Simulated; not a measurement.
# Pd4In2Gd2, r2SCAN: a self-consistent calculation at fixed positions

Program: an electronic-structure code (development build), plane waves with its own PAW datasets. The cell is disordered. It was generated, and needn't be a real material.

## Input

Lengths are in Å, energies in eV and positions fractional. Keys for the starting density, mixing and convergence are left out.

```yaml
crystal:
  lattice:
    - [5.826534, -0.655371, 1.126811]
    - [-0.264648, 5.113392, 0.55166]
    - [1.248111, -0.434147, 5.846252]
  atoms:
    - { symbol: Pd, position: [0.80986, 0.429106, 0.603675] }
    - { symbol: Pd, position: [0.519964, 0.050067, 0.539458] }
    - { symbol: Pd, position: [0.652387, 0.721961, 0.175649] }
    - { symbol: Pd, position: [0.524896, 0.105604, 0.970591] }
    - { symbol: In, position: [0.202771, 0.704045, 0.214331] }
    - { symbol: In, position: [0.255225, 0.493661, 0.634167] }
    - { symbol: Gd, position: [0.99444, 0.952691, 0.666829] }
    - { symbol: Gd, position: [0.010062, 0.17962, 0.151799] }
kpoints:
  mp_grid: { grid: [4, 4, 4], shift: [0.5, 0.5, 0.5] }
magnetization:
  spin_polarized: false
scf:
  occupations: { method: fermi_dirac }
  lower_state_search: standard
hamiltonian:
  pseudopotentials: { kind: paw }
  xc: r2scan
basis:
  ecutwfc: 500
```

## Result

- Free energy: -57844.8645 eV per cell, -7230.6081 eV per atom (its zero depends on the PAW datasets)
- Energy extrapolated to zero smearing: -57844.7190 eV per cell
- Valence electrons: 134
- k-points at the start of the run: 32
- Spin: not polarised

Electrons near each atom are the smooth valence density's integral over a sphere (radii in Å: Pd 1.40, In 1.40, Gd 1.40). The spheres may overlap, only waves up to 11 Å⁻¹ are summed, and the values aren't ionic charges.

| Atom | Electrons |
|---|---|
| Pd 1 | 17.46 |
| Pd 2 | 17.36 |
| Pd 3 | 17.30 |
| Pd 4 | 17.40 |
| In 5 | 11.77 |
| In 6 | 11.58 |
| Gd 7 | 16.05 |
| Gd 8 | 16.01 |

Long-wave Fourier components of the smooth valence density, as its integral over the cell times exp(-iG·r), in electrons:

| h k l | d, Å | Re | Im |
|---|---|---|---|
| 0 0 1 | 5.486 | -8.78 | 0.53 |
| 1 0 0 | 5.413 | -1.94 | 10.3 |
| 0 1 0 | 5.082 | 16.7 | -4.88 |
| 1 0 1 | 4.984 | -8.01 | 1.04 |
| 1 -1 0 | 4.043 | -13.7 | 4.15 |
| 0 1 1 | 3.896 | 24.1 | 1.97 |
| 1 -1 1 | 3.692 | 26.9 | 0.10 |
| 0 1 -1 | 3.580 | -5.09 | -1.07 |
| 1 1 0 | 3.439 | -6.39 | -1.07 |
| 1 1 1 | 3.438 | -20.9 | 0.57 |
| 1 0 -1 | 3.254 | -4.44 | -3.12 |
| 1 0 2 | 2.977 | -19.2 | -9.51 |
| 1 -1 -1 | 2.943 | -6.27 | 13.6 |
| 2 0 1 | 2.942 | -10.1 | -10.0 |

This state isn't known to be the ground state.
